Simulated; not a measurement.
# S4PtRh2, r2SCAN with spin-orbit coupling: a self-consistent calculation at fixed positions

Program: an electronic-structure code (development build), plane waves with its own PAW datasets. The cell is a known structure type with other elements put in, at an estimated volume. It was generated, and needn't be a real material.

## Input

Lengths are in Å, energies in eV and positions fractional. Keys for the starting density, mixing and convergence are left out.

```yaml
crystal:
  lattice:
    - [-3.012633, 3.012633, 3.887269]
    - [3.012633, -3.012633, 3.887269]
    - [3.012633, 3.012633, -3.887269]
  atoms:
    - { symbol: S, position: [0.214, 0.214, 0.428] }
    - { symbol: S, position: [0.214, 0.786, 0.0] }
    - { symbol: S, position: [0.786, 0.786, 0.572] }
    - { symbol: S, position: [0.786, 0.214, 0.0] }
    - { symbol: Pt, position: [0.0, 0.0, 0.0] }
    - { symbol: Rh, position: [0.75, 0.25, 0.5], spin: 1, spin_axis: [0.52236, 0.52236, -0.67401] }
    - { symbol: Rh, position: [0.25, 0.75, 0.5], spin: 1, spin_axis: [0.52236, 0.52236, -0.67401] }
kpoints:
  mp_grid: { grid: [4, 4, 4], shift: [0.5, 0.5, 0.5] }
magnetization:
  noncollinear: true
  spin_orbit: true
scf:
  occupations: { method: fermi_dirac }
hamiltonian:
  pseudopotentials: { kind: paw_fr }
  xc: r2scan
basis:
  ecutwfc: 500
```

## Result

- Free energy: -28932.6950 eV per cell, -4133.2421 eV per atom (its zero depends on the PAW datasets)
- Energy extrapolated to zero smearing: -28932.5979 eV per cell
- Valence electrons: 76
- k-points at the start of the run: 20
- Spin: spinor wavefunctions
- Total spin moment of the cell: about (1.4, 1.4, -1.8) μB

Electrons near each atom are the smooth valence density's integral over a sphere (radii in Å: S 1.32, Pt 1.40, Rh 1.40). The spheres may overlap, only waves up to 11 Å⁻¹ are summed, and the values aren't ionic charges. The spin moments are the program's own, under a smooth weight round each atom that overlaps its neighbours', so an atom can show some of a neighbour's spin and they needn't add up to the total.

| Atom | Electrons | Spin moment (x, y, z), μB |
|---|---|---|
| S 1 | 6.44 | 0.01, 0.01, -0.01 |
| S 2 | 6.44 | 0.01, 0.01, -0.01 |
| S 3 | 6.44 | 0.01, 0.01, -0.01 |
| S 4 | 6.44 | 0.01, 0.01, -0.01 |
| Pt 5 | 20.02 | 0.00, 0.00, 0.00 |
| Rh 6 | 15.69 | 0.58, 0.58, -0.75 |
| Rh 7 | 15.69 | 0.58, 0.58, -0.75 |

Long-wave Fourier components of the smooth valence density, as its integral over the cell times exp(-iG·r), in electrons:

| h k l | d, Å | Re | Im |
|---|---|---|---|
| 0 1 0 | 4.763 | 18.2 | 0.00 |
| 0 1 -1 | 4.763 | 18.2 | 0.00 |
| 1 0 0 | 4.763 | 18.2 | 0.00 |
| 1 0 -1 | 4.763 | 18.2 | 0.00 |
| 0 0 1 | 4.261 | -12.0 | 0.00 |
| 1 -1 0 | 4.261 | -12.0 | 0.00 |
| 1 1 -1 | 3.887 | 2.24 | 0.00 |
| 1 -1 1 | 3.013 | 22.9 | 0.00 |
| 1 -1 -1 | 3.013 | 22.9 | 0.00 |
| 0 2 -1 | 2.872 | 31.4 | 0.00 |
| 1 1 0 | 2.872 | 31.4 | 0.00 |
| 1 1 -2 | 2.872 | 31.4 | 0.00 |
| 2 0 -1 | 2.872 | 31.4 | 0.00 |
| 0 1 1 | 2.546 | 7.70 | 0.00 |

This state isn't known to be the ground state.
